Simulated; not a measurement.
# As8Si4Zn4, PBE: a self-consistent calculation at fixed positions

Program: an electronic-structure code (development build), plane waves with its own PAW datasets. The cell is a slab in vacuum. It was generated, and needn't be a real material.

## Input

Lengths are in Å, energies in eV and positions fractional. Keys for the starting density, mixing and convergence are left out.

```yaml
crystal:
  lattice:
    - [6.7427, 0.0, 0.0]
    - [-0.096109, -8.230262, 0.0]
    - [0.0, 0.0, 17.967781]
  atoms:
    - { symbol: As, position: [0.121496, 0.184287, 0.068603] }
    - { symbol: As, position: [0.792499, 0.705502, 0.242498] }
    - { symbol: As, position: [0.618793, 0.440521, 0.064601] }
    - { symbol: As, position: [0.292398, 0.95098, 0.239824] }
    - { symbol: As, position: [0.131656, 0.686439, 0.066704] }
    - { symbol: As, position: [0.79904, 0.218782, 0.234498] }
    - { symbol: As, position: [0.616347, 0.944286, 0.068978] }
    - { symbol: As, position: [0.293155, 0.466145, 0.24247] }
    - { symbol: Si, position: [0.786989, 0.196993, 0.109554] }
    - { symbol: Si, position: [0.462797, 0.71066, 0.28621] }
    - { symbol: Si, position: [0.29138, 0.937046, 0.108935] }
    - { symbol: Si, position: [0.963774, 0.469525, 0.287154] }
    - { symbol: Zn, position: [0.790012, 0.694459, 0.113144] }
    - { symbol: Zn, position: [0.46456, 0.21577, 0.283313] }
    - { symbol: Zn, position: [0.29026, 0.442699, 0.109504] }
    - { symbol: Zn, position: [0.965444, 0.969256, 0.283486] }
kpoints:
  mp_grid: { grid: [3, 3, 1], shift: [0.0, 0.5, 0.0] }
magnetization:
  spin_polarized: false
scf:
  occupations: { method: fermi_dirac }
  lower_state_search: "off"
hamiltonian:
  pseudopotentials: { kind: paw }
  xc: pbe
basis:
  ecutwfc: 420
```

## Result

- Free energy: -54665.0997 eV per cell, -3416.5687 eV per atom (its zero depends on the PAW datasets)
- Energy extrapolated to zero smearing: -54664.9615 eV per cell
- Valence electrons: 184
- k-points at the start of the run: 5
- Spin: not polarised

Electrons near each atom are the smooth valence density's integral over a sphere (radii in Å: As 1.40, Si 1.40, Zn 1.40). The spheres may overlap, only waves up to 11 Å⁻¹ are summed, and the values aren't ionic charges.

| Atom | Electrons |
|---|---|
| As 1 | 14.05 |
| As 2 | 14.22 |
| As 3 | 14.00 |
| As 4 | 14.23 |
| As 5 | 14.01 |
| As 6 | 14.25 |
| As 7 | 14.08 |
| As 8 | 14.19 |
| Si 9 | 3.46 |
| Si 10 | 3.19 |
| Si 11 | 3.43 |
| Si 12 | 3.17 |
| Zn 13 | 11.42 |
| Zn 14 | 11.17 |
| Zn 15 | 11.49 |
| Zn 16 | 11.21 |

Long-wave Fourier components of the smooth valence density, as its integral over the cell times exp(-iG·r), in electrons:

| h k l | d, Å | Re | Im |
|---|---|---|---|
| 0 0 1 | 17.968 | 75.3 | -134 |
| 0 0 2 | 8.984 | -40.3 | -66.6 |
| 0 1 0 | 8.230 | -2.17 | -0.65 |
| 0 1 1 | 7.483 | -11.2 | 2.41 |
| 0 1 -1 | 7.483 | -7.34 | 5.54 |
| 1 0 0 | 6.742 | -0.67 | -1.29 |
| 1 0 1 | 6.312 | -1.58 | -0.80 |
| 1 0 -1 | 6.312 | -0.43 | -0.53 |
| 0 1 2 | 6.069 | -3.52 | 17.3 |
| 0 1 -2 | 6.069 | -15.2 | -7.39 |
| 0 0 3 | 5.989 | 8.52 | -0.32 |
| 1 0 2 | 5.393 | -1.38 | -0.26 |
| 1 0 -2 | 5.393 | -1.40 | -1.13 |
| 1 -1 0 | 5.246 | 16.8 | -5.19 |

This state isn't known to be the ground state.
